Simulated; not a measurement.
# ErAl2Si2, r2SCAN: a self-consistent calculation at fixed positions

Program: an electronic-structure code (development build), plane waves with its own PAW datasets. The cell is disordered. It was generated, and needn't be a real material.

## Input

Lengths are in Å, energies in eV and positions fractional. Keys for the starting density, mixing and convergence are left out.

```yaml
crystal:
  lattice:
    - [4.748547, 0.401818, 0.509987]
    - [-0.362952, 5.054125, -0.289451]
    - [-0.235506, -0.408141, 4.496934]
  atoms:
    - { symbol: Er, position: [0.976464, 0.15005, 0.595724] }
    - { symbol: Al, position: [0.023137, 0.595873, 0.260367] }
    - { symbol: Al, position: [0.492991, 0.464197, 0.805375] }
    - { symbol: Si, position: [0.267613, 0.873153, 0.940853] }
    - { symbol: Si, position: [0.494047, 0.247711, 0.258871] }
kpoints:
  mp_grid: { grid: [4, 4, 4], shift: [0.0, 0.5, 0.0] }
magnetization:
  spin_polarized: false
scf:
  occupations: { method: fermi_dirac }
  lower_state_search: standard
hamiltonian:
  pseudopotentials: { kind: paw }
  xc: r2scan
basis:
  ecutwfc: 500
```

## Result

- Free energy: -14454.4467 eV per cell, -2890.8893 eV per atom (its zero depends on the PAW datasets)
- Energy extrapolated to zero smearing: -14454.2529 eV per cell
- Valence electrons: 36
- k-points at the start of the run: 32
- Spin: not polarised

Electrons near each atom are the smooth valence density's integral over a sphere (radii in Å: Er 1.40, Al 1.40, Si 1.40). The spheres may overlap, only waves up to 11 Å⁻¹ are summed, and the values aren't ionic charges.

| Atom | Electrons |
|---|---|
| Er 1 | 20.12 |
| Al 2 | 1.97 |
| Al 3 | 2.25 |
| Si 4 | 3.44 |
| Si 5 | 3.32 |

Long-wave Fourier components of the smooth valence density, as its integral over the cell times exp(-iG·r), in electrons:

| h k l | d, Å | Re | Im |
|---|---|---|---|
| 0 1 0 | 5.023 | 9.68 | -15.0 |
| 1 0 0 | 4.787 | 15.2 | -0.22 |
| 0 0 1 | 4.470 | -12.2 | 8.55 |
| 0 1 -1 | 3.606 | -12.9 | 6.27 |
| 1 1 0 | 3.489 | 12.3 | -10.2 |
| 1 -1 0 | 3.442 | 6.18 | 11.0 |
| 1 0 1 | 3.348 | -13.9 | 5.39 |
| 1 0 -1 | 3.192 | -11.8 | -11.5 |
| 0 1 1 | 3.124 | -0.84 | 16.0 |
| 1 -1 1 | 2.921 | -13.8 | -6.71 |
| 1 1 -1 | 2.841 | -14.3 | 1.23 |
| 1 1 1 | 2.668 | -0.63 | 13.4 |
| 1 -1 -1 | 2.567 | 1.67 | -13.3 |
| 0 2 0 | 2.511 | -4.47 | -11.6 |

This state isn't known to be the ground state.
